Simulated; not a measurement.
# SnCs2Cl6, r2SCAN: a self-consistent calculation at fixed positions

Program: an electronic-structure code (development build), plane waves with its own PAW datasets. The cell is a slab in vacuum. It was generated, and needn't be a real material.

## Input

Lengths are in Å, energies in eV and positions fractional. Keys for the starting density, mixing and convergence are left out.

```yaml
crystal:
  lattice:
    - [7.004771, 0.0, 0.0]
    - [3.680226, 6.30133, 0.0]
    - [0.0, 0.0, 15.964965]
  atoms:
    - { symbol: Sn, position: [0.140631, 0.160191, 0.16726] }
    - { symbol: Cs, position: [0.514189, 0.474657, 0.258024] }
    - { symbol: Cs, position: [0.835151, 0.852305, 0.081094] }
    - { symbol: Cl, position: [0.509086, 0.980463, 0.264177] }
    - { symbol: Cl, position: [0.321644, 0.306776, 0.094428] }
    - { symbol: Cl, position: [0.833801, 0.309802, 0.080988] }
    - { symbol: Cl, position: [0.985218, 0.025725, 0.265177] }
    - { symbol: Cl, position: [0.993604, 0.470812, 0.254484] }
    - { symbol: Cl, position: [0.329925, 0.829316, 0.093756] }
kpoints:
  mp_grid: { grid: [3, 3, 1], shift: [0.5, 0.0, 0.0] }
magnetization:
  spin_polarized: false
scf:
  occupations: { method: fermi_dirac, width: 0.0167 }
  lower_state_search: "off"
hamiltonian:
  pseudopotentials: { kind: paw }
  xc: r2scan
basis:
  ecutwfc: 500
```

## Result

- Free energy: -23926.5983 eV per cell, -2658.5109 eV per atom (its zero depends on the PAW datasets)
- Energy extrapolated to zero smearing: -23926.5983 eV per cell
- Valence electrons: 74
- k-points at the start of the run: 5
- Spin: not polarised

Electrons near each atom are the smooth valence density's integral over a sphere (radii in Å: Sn 1.40, Cs 1.40, Cl 1.28). The spheres may overlap, only waves up to 11 Å⁻¹ are summed, and the values aren't ionic charges.

| Atom | Electrons |
|---|---|
| Sn 1 | 12.38 |
| Cs 2 | 6.70 |
| Cs 3 | 6.69 |
| Cl 4 | 6.20 |
| Cl 5 | 6.29 |
| Cl 6 | 6.30 |
| Cl 7 | 6.27 |
| Cl 8 | 6.27 |
| Cl 9 | 6.27 |

Long-wave Fourier components of the smooth valence density, as the integral over the cell of the density times exp(-iG·r), in electrons:

| h k l | d, Å | Re | Im |
|---|---|---|---|
| 0 0 1 | 15.965 | 29.6 | -56.1 |
| 0 0 2 | 7.982 | -20.8 | -31.0 |
| 0 1 0 | 6.301 | 8.44 | -13.1 |
| 1 1 0 | 6.195 | -2.84 | -12.2 |
| 1 0 0 | 6.049 | 7.65 | -7.20 |
| 0 1 1 | 5.861 | -6.62 | -11.5 |
| 0 1 -1 | 5.861 | 15.7 | 0.85 |
| 1 1 1 | 5.776 | -12.5 | -2.24 |
| 1 1 -1 | 5.776 | 9.26 | -7.41 |
| 1 0 1 | 5.656 | -2.04 | -9.81 |
| 1 0 -1 | 5.656 | 11.3 | 1.76 |
| 0 0 3 | 5.322 | -8.44 | -0.04 |
| 0 1 2 | 4.946 | -9.95 | 0.66 |
| 0 1 -2 | 4.946 | 6.81 | 12.0 |

This state isn't known to be the ground state.
